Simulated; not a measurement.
# Hf4Si4Pd4, LDA: a self-consistent calculation at fixed positions

Program: an electronic-structure code (development build), plane waves with its own PAW datasets. The cell is strained, with displaced atoms. It was generated, and needn't be a real material.

## Input

Lengths are in Å, energies in eV and positions fractional. Keys for the starting density, mixing and convergence are left out.

```yaml
crystal:
  lattice:
    - [6.86419, -0.120234, 0.008272]
    - [-0.070896, 3.888839, 0.084155]
    - [0.009525, 0.164334, 7.613715]
  atoms:
    - { symbol: Hf, position: [0.023237, 0.207757, 0.191299] }
    - { symbol: Hf, position: [0.486457, 0.752973, 0.689565] }
    - { symbol: Hf, position: [0.553316, 0.263463, 0.31994] }
    - { symbol: Hf, position: [0.979712, 0.724986, 0.827613] }
    - { symbol: Si, position: [0.753703, 0.256555, 0.621635] }
    - { symbol: Si, position: [0.747008, 0.75623, 0.120442] }
    - { symbol: Si, position: [0.25981, 0.290804, 0.875619] }
    - { symbol: Si, position: [0.241197, 0.717604, 0.331054] }
    - { symbol: Pd, position: [0.143302, 0.282804, 0.554203] }
    - { symbol: Pd, position: [0.382801, 0.781226, 0.055487] }
    - { symbol: Pd, position: [0.647094, 0.162855, 0.945176] }
    - { symbol: Pd, position: [0.851683, 0.768984, 0.45654] }
kpoints:
  mp_grid: { grid: [3, 5, 3], shift: [0.5, 0.5, 0.5] }
magnetization:
  spin_polarized: false
scf:
  occupations: { method: cold, width: 0.0782 }
  lower_state_search: "off"
hamiltonian:
  pseudopotentials: { kind: paw }
  xc: lda
basis:
  ecutwfc: 420
```

## Result

- Free energy: -91729.4707 eV per cell, -7644.1226 eV per atom (its zero depends on the PAW datasets)
- Energy extrapolated to zero smearing: -91729.4711 eV per cell
- Valence electrons: 192
- k-points at the start of the run: 23
- Spin: not polarised

Electrons near each atom are the smooth valence density's integral over a sphere (radii in Å: Hf 1.40, Si 1.40, Pd 1.40). The spheres may overlap, only waves up to 11 Å⁻¹ are summed, and the values aren't ionic charges.

| Atom | Electrons |
|---|---|
| Hf 1 | 24.05 |
| Hf 2 | 23.95 |
| Hf 3 | 23.97 |
| Hf 4 | 23.93 |
| Si 5 | 3.79 |
| Si 6 | 3.98 |
| Si 7 | 3.62 |
| Si 8 | 3.69 |
| Pd 9 | 17.42 |
| Pd 10 | 17.71 |
| Pd 11 | 17.75 |
| Pd 12 | 17.57 |

Long-wave Fourier components of the smooth valence density, as the integral over the cell of the density times exp(-iG·r), in electrons:

| h k l | d, Å | Re | Im |
|---|---|---|---|
| 0 0 1 | 7.608 | 1.12 | -0.17 |
| 1 0 0 | 6.861 | -1.09 | 7.75 |
| 1 0 1 | 5.104 | 0.06 | -2.79 |
| 1 0 -1 | 5.086 | -4.11 | -0.19 |
| 0 1 0 | 3.884 | 8.61 | 2.47 |
| 0 0 2 | 3.804 | -10.5 | 2.79 |
| 0 1 1 | 3.522 | -37.5 | -0.74 |
| 1 -1 0 | 3.433 | -3.37 | 9.46 |
| 2 0 0 | 3.430 | 54.6 | -9.03 |
| 0 1 -1 | 3.400 | 58.1 | 10.1 |
| 1 0 2 | 3.332 | -27.0 | 3.29 |
| 1 1 0 | 3.329 | -3.51 | 2.58 |
| 1 0 -2 | 3.322 | 27.3 | -1.14 |
| 1 -1 -1 | 3.173 | -26.8 | 6.90 |

This state isn't known to be the ground state.
